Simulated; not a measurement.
# SiLiGa, HSE06 with spin-orbit coupling: a self-consistent calculation at fixed positions

Program: an electronic-structure code (development build), plane waves with its own PAW datasets. The cell matches entry 1522611 of the Crystallography Open Database, at 1.025 times its volume per atom.

## Input

Lengths are in Å, energies in eV and positions fractional. Keys for the starting density, mixing and convergence are left out.

```yaml
crystal:
  lattice:
    - [0.0, 3.07063, 3.07063]
    - [3.07063, 0.0, 3.07063]
    - [3.07063, 3.07063, 0.0]
  atoms:
    - { symbol: Si, position: [0.5, 0.5, 0.5] }
    - { symbol: Li, position: [0.0, 0.0, 0.0] }
    - { symbol: Ga, position: [0.25, 0.25, 0.25] }
kpoints:
  mp_grid: { grid: [3, 3, 3], shift: [0, 0, 0] }
magnetization:
  noncollinear: true
  spin_orbit: true
scf:
  occupations: { method: cold, width: 0.0407 }
hamiltonian:
  pseudopotentials: { kind: paw_fr }
  xc: hse06
basis:
  ecutwfc: 420
```

## Result

The hybrid ran on the mesh above. Its free energy and density were then corrected to a 5×5×5 mesh, by adding the change that a PBE run showed between the two meshes.

- Free energy: -4624.1453 eV per cell, -1541.3818 eV per atom (its zero depends on the PAW datasets)
- Valence electrons: 20
- k-points at the start of the run: 4
- Spin: spinor wavefunctions, with every site's spin moment under 0.01 μB

Electrons near each atom are the smooth valence density's integral over a sphere (radii in Å: Si 1.40, Li 1.40, Ga 1.40). The spheres may overlap, only waves up to 11 Å⁻¹ are summed, and the values aren't ionic charges.

| Atom | Electrons |
|---|---|
| Si 1 | 3.12 |
| Li 2 | 2.68 |
| Ga 3 | 12.01 |

Long-wave Fourier components of the smooth valence density, as its integral over the cell times exp(-iG·r), in electrons:

| h k l | d, Å | Re | Im |
|---|---|---|---|
| 0 0 1 | 3.546 | 0.39 | -9.87 |
| 0 1 0 | 3.546 | 0.39 | -9.87 |
| 1 0 0 | 3.546 | 0.39 | -9.87 |
| 1 1 1 | 3.546 | 0.39 | 9.87 |
| 0 1 1 | 3.071 | -6.26 | 0.00 |
| 1 0 1 | 3.071 | -6.26 | 0.00 |
| 1 1 0 | 3.071 | -6.26 | 0.00 |
| 0 1 -1 | 2.171 | 9.02 | 0.00 |
| 1 0 -1 | 2.171 | 9.02 | 0.00 |
| 1 1 2 | 2.171 | 9.02 | 0.00 |
| 1 2 1 | 2.171 | 9.02 | 0.00 |
| 1 -1 0 | 2.171 | 9.02 | 0.00 |
| 2 1 1 | 2.171 | 9.02 | 0.00 |
| 1 1 -1 | 1.852 | 1.57 | -6.45 |

This state isn't known to be the ground state.
